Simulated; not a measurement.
# Li2In2, r2SCAN: a self-consistent calculation at fixed positions

Program: an electronic-structure code (development build), plane waves with its own PAW datasets. The cell is a known structure type with other elements put in, at an estimated volume. It was generated, and needn't be a real material.

## Input

Lengths are in Å, energies in eV and positions fractional. Keys for the starting density, mixing and convergence are left out.

```yaml
crystal:
  lattice:
    - [0.0, 3.328901, 3.328901]
    - [3.328901, 0.0, 3.328901]
    - [3.328901, 3.328901, 0.0]
  atoms:
    - { symbol: Li, position: [0.5, 0.5, 0.5] }
    - { symbol: Li, position: [0.75, 0.75, 0.75] }
    - { symbol: In, position: [0.0, 0.0, 0.0] }
    - { symbol: In, position: [0.25, 0.25, 0.25] }
kpoints:
  mp_grid: { grid: [5, 5, 5], shift: [0.0, 0.0, 0.0] }
magnetization:
  spin_polarized: false
scf:
  occupations: { method: fermi_dirac, width: 0.0859 }
  lower_state_search: "off"
hamiltonian:
  pseudopotentials: { kind: paw }
  xc: r2scan
basis:
  ecutwfc: 500
```

## Result

- Free energy: -11635.1947 eV per cell, -2908.7987 eV per atom (its zero depends on the PAW datasets)
- Energy extrapolated to zero smearing: -11635.1881 eV per cell
- Valence electrons: 32
- k-points at the start of the run: 10
- Spin: not polarised

Electrons near each atom are the smooth valence density's integral over a sphere (radii in Å: Li 1.40, In 1.40). The spheres may overlap, only waves up to 11 Å⁻¹ are summed, and the values aren't ionic charges.

| Atom | Electrons |
|---|---|
| Li 1 | 2.62 |
| Li 2 | 2.62 |
| In 3 | 11.59 |
| In 4 | 11.59 |

Long-wave Fourier components of the smooth valence density, as its integral over the cell times exp(-iG·r), in electrons:

| h k l | d, Å | Re | Im |
|---|---|---|---|
| 0 1 0 | 3.844 | 7.08 | -7.08 |
| 1 0 0 | 3.844 | 7.08 | -7.08 |
| 1 1 1 | 3.844 | 7.08 | 7.08 |
| 0 0 1 | 3.844 | 7.08 | -7.08 |
| 1 1 2 | 2.354 | 14.8 | 0.00 |
| 1 2 1 | 2.354 | 14.8 | 0.00 |
| 1 -1 0 | 2.354 | 14.8 | 0.00 |
| 2 1 1 | 2.354 | 14.8 | 0.00 |
| 0 1 -1 | 2.354 | 14.8 | 0.00 |
| 1 0 -1 | 2.354 | 14.8 | 0.00 |
| 0 2 1 | 2.007 | 3.22 | 3.22 |
| 1 2 2 | 2.007 | 3.22 | -3.22 |
| 2 0 1 | 2.007 | 3.22 | 3.22 |
| 2 1 2 | 2.007 | 3.22 | -3.22 |

This state isn't known to be the ground state.
